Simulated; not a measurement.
# CS, a composed functional: a self-consistent calculation at fixed positions

Program: an electronic-structure code (development build), plane waves with its own PAW datasets. The cell is a known structure type with other elements put in, then strained and with its atoms displaced. It was generated, and needn't be a real material.

## Input

Lengths are in Å, energies in eV and positions fractional. Keys for the starting density, mixing and convergence are left out.

```yaml
crystal:
  lattice:
    - [0.072231, 2.38187, 2.405042]
    - [2.455237, 0.039409, 2.437865]
    - [2.434768, 2.394223, 0.059877]
  atoms:
    - { symbol: C, position: [0.976443, 0.049637, 0.982983] }
    - { symbol: S, position: [0.21073, 0.296473, 0.336459] }
kpoints:
  mp_grid: { grid: [7, 6, 7], shift: [0.0, 0.5, 0.0] }
magnetization:
  spin_polarized: false
scf:
  occupations: { method: fermi_dirac }
  lower_state_search: "off"
hamiltonian:
  pseudopotentials: { kind: paw }
  xc: { exchange: { pbe: 0.27, b88: 0.73 }, correlation: vwn5 }
basis:
  ecutwfc: 420
```

## Result

- Free energy: -1173.7297 eV per cell, -586.8649 eV per atom (its zero depends on the PAW datasets)
- Energy extrapolated to zero smearing: -1173.7105 eV per cell
- Valence electrons: 10
- k-points at the start of the run: 147
- Spin: not polarised

Electrons near each atom are the smooth valence density's integral over a sphere (radii in Å: C 1.06, S 1.32). The spheres may overlap, only waves up to 11 Å⁻¹ are summed, and the values aren't ionic charges.

| Atom | Electrons |
|---|---|
| C 1 | 3.69 |
| S 2 | 5.57 |

Long-wave Fourier components of the smooth valence density, as the integral over the cell of the density times exp(-iG·r), in electrons:

| h k l | d, Å | Re | Im |
|---|---|---|---|
| 1 1 1 | 2.825 | 3.37 | 1.72 |
| 0 1 0 | 2.763 | 1.39 | -2.77 |
| 0 0 1 | 2.733 | 0.91 | -1.62 |
| 1 0 0 | 2.714 | 2.58 | -1.76 |
| 0 1 1 | 2.407 | 0.62 | 0.84 |
| 1 1 0 | 2.390 | 0.11 | -0.23 |
| 1 0 1 | 2.368 | 0.16 | 0.87 |
| 1 2 1 | 1.730 | 0.95 | -0.54 |
| 1 1 2 | 1.706 | 0.84 | -0.25 |
| 2 1 1 | 1.691 | 0.98 | -0.02 |
| 0 1 -1 | 1.673 | 0.92 | -0.20 |
| 1 -1 0 | 1.670 | 0.86 | 0.45 |
| 1 0 -1 | 1.664 | 0.86 | 0.24 |
| 1 2 2 | 1.474 | 0.42 | -0.07 |

This state isn't known to be the ground state.
